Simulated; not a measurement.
# Te2I2Bi2Lu2H4, a composed functional: a self-consistent calculation at fixed positions

Program: an electronic-structure code (development build), plane waves with its own PAW datasets. The cell is a stack of two films. It was generated, and needn't be a real material.

## Input

Lengths are in Å, energies in eV and positions fractional. Keys for the starting density, mixing and convergence are left out.

```yaml
crystal:
  lattice:
    - [4.080399, -0.07058, -0.009002]
    - [1.979076, 3.506083, -0.032628]
    - [-0.049623, -0.179032, 22.356287]
  atoms:
    - { symbol: Te, position: [0.671744, 0.101136, 0.321154] }
    - { symbol: Te, position: [0.657574, 0.110602, 0.702788] }
    - { symbol: I, position: [0.991331, 0.431475, 0.05777] }
    - { symbol: I, position: [0.993733, 0.441805, 0.43709] }
    - { symbol: Bi, position: [0.326405, 0.785867, 0.16366] }
    - { symbol: Bi, position: [0.321228, 0.770169, 0.545994] }
    - { symbol: Lu, position: [0.845562, 0.12404, 0.861627] }
    - { symbol: Lu, position: [0.177906, 0.469473, 0.968404] }
    - { symbol: H, position: [0.841203, 0.132791, 0.779797] }
    - { symbol: H, position: [0.155347, 0.470662, 0.891862] }
    - { symbol: H, position: [0.489609, 0.798591, 0.836426] }
    - { symbol: H, position: [0.839998, 0.125751, 0.94428] }
kpoints:
  mp_grid: { grid: [5, 5, 1], shift: [0.0, 0.0, 0.0] }
magnetization:
  spin_polarized: false
scf:
  occupations: { method: fermi_dirac }
  lower_state_search: "off"
hamiltonian:
  pseudopotentials: { kind: paw }
  xc: { exchange: { rpw86: 0.68, rpbe: 0.32 }, correlation: pbe }
basis:
  ecutwfc: 420
```

## Result

- Free energy: -83684.6400 eV per cell, -6973.7200 eV per atom (its zero depends on the PAW datasets)
- Energy extrapolated to zero smearing: -83684.4967 eV per cell
- Valence electrons: 150
- k-points at the start of the run: 13
- Spin: not polarised

Electrons near each atom are the smooth valence density's integral over a sphere (radii in Å: Te 1.40, I 1.40, Bi 1.40, Lu 1.40, H 0.66). The spheres may overlap, only waves up to 11 Å⁻¹ are summed, and the values aren't ionic charges.

| Atom | Electrons |
|---|---|
| Te 1 | 13.81 |
| Te 2 | 13.88 |
| I 3 | 15.56 |
| I 4 | 14.97 |
| Bi 5 | 12.62 |
| Bi 6 | 12.57 |
| Lu 7 | 22.88 |
| Lu 8 | 23.54 |
| H 9 | 0.71 |
| H 10 | 0.76 |
| H 11 | 0.63 |
| H 12 | 0.71 |

Long-wave Fourier components of the smooth valence density, as its integral over the cell times exp(-iG·r), in electrons:

| h k l | d, Å | Re | Im |
|---|---|---|---|
| 0 0 1 | 22.354 | 24.9 | 6.57 |
| 0 0 2 | 11.177 | 24.3 | 19.8 |
| 0 0 3 | 7.451 | 2.80 | 1.34 |
| 0 0 4 | 5.588 | -3.97 | 6.91 |
| 0 0 5 | 4.471 | -12.8 | 2.92 |
| 0 0 6 | 3.726 | 20.6 | -14.1 |
| 1 0 0 | 3.588 | 23.3 | 2.09 |
| 1 0 1 | 3.545 | 7.82 | -6.37 |
| 1 0 -1 | 3.541 | 34.0 | -11.9 |
| 0 1 0 | 3.539 | -5.88 | -21.1 |
| 0 1 -1 | 3.505 | -28.6 | -25.6 |
| 0 1 1 | 3.487 | -1.92 | 0.99 |
| 1 1 0 | 3.482 | 4.31 | 18.7 |
| 1 1 -1 | 3.447 | 9.57 | -5.47 |

This state isn't known to be the ground state.
